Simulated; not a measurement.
# KAsF5, a composed functional: a self-consistent calculation at fixed positions

Program: an electronic-structure code (development build), plane waves with its own PAW datasets. The cell is a crystal's, with a point defect. It was generated, and needn't be a real material.

## Input

Lengths are in Å, energies in eV and positions fractional. Keys for the starting density, mixing and convergence are left out.

```yaml
crystal:
  lattice:
    - [3.666343, 2.112226, 2.422349]
    - [-3.648738, 2.100305, 2.406101]
    - [-0.001521, -4.210237, 2.412209]
  atoms:
    - { symbol: K, position: [0.50647, 0.519108, 0.531399] }
    - { symbol: As, position: [0.953128, 0.995375, 0.99591] }
    - { symbol: F, position: [0.209774, 0.249204, 0.926831] }
    - { symbol: F, position: [0.915162, 0.308276, 0.193768] }
    - { symbol: F, position: [0.205244, 0.907109, 0.27777] }
    - { symbol: F, position: [0.08241, 0.72418, 0.764404] }
    - { symbol: F, position: [0.767008, 0.061451, 0.726452] }
kpoints:
  mp_grid: { grid: [4, 4, 4], shift: [0.0, 0.5, 0.0] }
magnetization:
  spin_polarized: false
scf:
  occupations: { method: fermi_dirac }
  lower_state_search: "off"
hamiltonian:
  pseudopotentials: { kind: paw }
  xc: { exchange: r2scan, correlation: pbesol }
basis:
  ecutwfc: 500
```

## Result

- Free energy: -10473.1480 eV per cell, -1496.1640 eV per atom (its zero depends on the PAW datasets)
- Energy extrapolated to zero smearing: -10473.0921 eV per cell
- Valence electrons: 59
- k-points at the start of the run: 32
- Spin: not polarised

Electrons near each atom are the smooth valence density's integral over a sphere (radii in Å: K 1.40, As 1.40, F 0.96). The spheres may overlap, only waves up to 11 Å⁻¹ are summed, and the values aren't ionic charges.

| Atom | Electrons |
|---|---|
| K 1 | 7.80 |
| As 2 | 16.93 |
| F 3 | 6.85 |
| F 4 | 6.82 |
| F 5 | 6.74 |
| F 6 | 6.76 |
| F 7 | 6.95 |

Long-wave Fourier components of the smooth valence density, as its integral over the cell times exp(-iG·r), in electrons:

| h k l | d, Å | Re | Im |
|---|---|---|---|
| 1 0 0 | 4.779 | 20.0 | -2.23 |
| 0 0 1 | 4.758 | 11.9 | 4.84 |
| 0 1 0 | 4.754 | 13.3 | -3.75 |
| 1 -1 0 | 3.658 | 10.2 | 3.80 |
| 1 0 -1 | 3.655 | 22.5 | -0.45 |
| 0 1 -1 | 3.644 | 17.2 | -8.04 |
| 1 0 1 | 3.146 | 14.7 | -2.10 |
| 1 1 0 | 3.142 | 19.0 | 2.04 |
| 0 1 1 | 3.138 | 9.85 | -6.15 |
| 1 -1 1 | 2.901 | 4.26 | 8.46 |
| 1 -1 -1 | 2.899 | 11.4 | 0.04 |
| 1 1 -1 | 2.896 | 16.4 | 2.94 |
| 1 1 1 | 2.413 | -16.0 | -0.55 |
| 2 0 0 | 2.390 | 2.72 | 0.69 |

This state isn't known to be the ground state.
